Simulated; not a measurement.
# Ru2AlNb, a composed functional: a self-consistent calculation at fixed positions

Program: an electronic-structure code (development build), plane waves with its own PAW datasets. The cell is strained, with displaced atoms. It was generated, and needn't be a real material.

## Input

Lengths are in Å, energies in eV and positions fractional. Keys for the starting density, mixing and convergence are left out.

```yaml
crystal:
  lattice:
    - [-0.081798, 2.981341, 3.025765]
    - [3.028752, -0.064162, 3.008128]
    - [3.051876, 2.986828, -0.087286]
  atoms:
    - { symbol: Ru, position: [0.252235, 0.251849, 0.247862] }
    - { symbol: Ru, position: [0.750049, 0.73783, 0.760857] }
    - { symbol: Al, position: [9.1e-05, 0.019133, 0.979882] }
    - { symbol: Nb, position: [0.502827, 0.48446, 0.496646] }
kpoints:
  mp_grid: { grid: [5, 5, 5], shift: [0.0, 0.5, 0.0] }
magnetization:
  spin_polarized: false
scf:
  occupations: { method: fermi_dirac, width: 0.0197 }
  lower_state_search: "off"
hamiltonian:
  pseudopotentials: { kind: paw }
  xc: { exchange: r2scan, correlation: pbe }
basis:
  ecutwfc: 500
```

## Result

- Free energy: -16886.3453 eV per cell, -4221.5863 eV per atom (its zero depends on the PAW datasets)
- Energy extrapolated to zero smearing: -16886.3453 eV per cell
- Valence electrons: 48
- k-points at the start of the run: 63
- Spin: not polarised

Electrons near each atom are the smooth valence density's integral over a sphere (radii in Å: Ru 1.40, Al 1.40, Nb 1.40). The spheres may overlap, only waves up to 11 Å⁻¹ are summed, and the values aren't ionic charges.

| Atom | Electrons |
|---|---|
| Ru 1 | 15.48 |
| Ru 2 | 15.48 |
| Al 3 | 2.62 |
| Nb 4 | 11.62 |

Long-wave Fourier components of the smooth valence density, as the integral over the cell of the density times exp(-iG·r), in electrons:

| h k l | d, Å | Re | Im |
|---|---|---|---|
| 0 0 1 | 3.568 | -6.14 | -0.07 |
| 1 0 0 | 3.559 | -7.19 | 0.14 |
| 0 1 0 | 3.534 | -7.96 | -0.94 |
| 1 1 1 | 3.435 | -6.62 | -0.79 |
| 0 1 1 | 3.079 | -12.4 | 0.74 |
| 1 1 0 | 3.059 | -12.3 | -0.03 |
| 1 0 1 | 3.015 | -12.1 | 0.79 |
| 1 0 -1 | 2.208 | 17.8 | 0.11 |
| 1 -1 0 | 2.176 | 17.3 | -1.02 |
| 0 1 -1 | 2.173 | 17.2 | 1.12 |
| 1 2 1 | 2.134 | 16.7 | 1.20 |
| 1 1 2 | 2.133 | 16.7 | 0.11 |
| 2 1 1 | 2.123 | 16.6 | 0.22 |
| 1 -1 -1 | 1.876 | -3.32 | 0.45 |

This state isn't known to be the ground state.
